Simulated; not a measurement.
# B2Ru3, revPBE: a self-consistent calculation at fixed positions

Program: an electronic-structure code (development build), plane waves with its own PAW datasets. The cell is a crystal's, with a point defect. It was generated, and needn't be a real material.

## Input

Lengths are in Å, energies in eV and positions fractional. Keys for the starting density, mixing and convergence are left out.

```yaml
crystal:
  lattice:
    - [5.794545, -0.106472, -0.042434]
    - [-2.98948, 4.936683, -0.030169]
    - [-0.023443, -0.03278, 3.1406]
  atoms:
    - { symbol: B, position: [0.328205, 0.66691, 0.979741] }
    - { symbol: B, position: [0.659807, 0.329938, 0.007106] }
    - { symbol: Ru, position: [0.484362, 0.991427, 0.496706], spin: 2, spin_axis: [-0.00746, -0.01044, 0.99992] }
    - { symbol: Ru, position: [0.497111, 0.51366, 0.502883], spin: -2, spin_axis: [-0.00746, -0.01044, 0.99992] }
    - { symbol: Ru, position: [0.998845, 0.504567, 0.536967], spin: 2, spin_axis: [-0.00746, -0.01044, 0.99992] }
kpoints:
  mp_grid: { grid: [4, 4, 6], shift: [0.0, 0.5, 0.0] }
magnetization:
  noncollinear: true
  spin_orbit: false
scf:
  occupations: { method: fermi_dirac }
hamiltonian:
  pseudopotentials: { kind: paw }
  xc: revpbe
basis:
  ecutwfc: 420
```

## Result

- Free energy: -17961.7634 eV per cell, -3592.3527 eV per atom (its zero depends on the PAW datasets)
- Energy extrapolated to zero smearing: -17961.6802 eV per cell
- Valence electrons: 54
- k-points at the start of the run: 48
- Spin: spinor wavefunctions
- Total spin moment of the cell: about (0.0, 0.0, 3.4) μB

Electrons near each atom are the smooth valence density's integral over a sphere (radii in Å: B 1.15, Ru 1.40). The spheres may overlap, only waves up to 11 Å⁻¹ are summed, and the values aren't ionic charges. The spin moments are the program's own, under a smooth weight round each atom that overlaps its neighbours', so an atom can show some of a neighbour's spin and they needn't add up to the total.

| Atom | Electrons | Spin moment (x, y, z), μB |
|---|---|---|
| B 1 | 2.95 | 0.00, 0.00, 0.05 |
| B 2 | 2.76 | 0.00, 0.00, 0.03 |
| Ru 3 | 15.08 | -0.01, -0.01, 0.90 |
| Ru 4 | 14.96 | -0.01, -0.01, 0.99 |
| Ru 5 | 15.08 | -0.01, -0.01, 0.90 |

Long-wave Fourier components of the smooth valence density, as its integral over the cell times exp(-iG·r), in electrons:

| h k l | d, Å | Re | Im |
|---|---|---|---|
| 1 -1 0 | 5.064 | -15.4 | 0.27 |
| 1 0 0 | 4.900 | -15.1 | -1.52 |
| 0 1 0 | 4.880 | -15.0 | 2.18 |
| 0 0 1 | 3.140 | -26.7 | 2.44 |
| 2 -1 0 | 2.896 | -6.76 | -0.07 |
| 1 -2 0 | 2.883 | -6.57 | -1.00 |
| 1 1 0 | 2.792 | -6.46 | -1.65 |
| 1 0 -1 | 2.673 | 7.54 | -1.05 |
| 1 -1 -1 | 2.671 | 7.45 | 1.47 |
| 0 1 -1 | 2.667 | 7.50 | 0.92 |
| 1 -1 1 | 2.666 | 7.19 | -1.95 |
| 1 0 1 | 2.616 | 7.70 | 2.78 |
| 0 1 1 | 2.615 | 6.92 | -3.74 |
| 2 -2 0 | 2.532 | 23.0 | 2.90 |

This state isn't known to be the ground state.
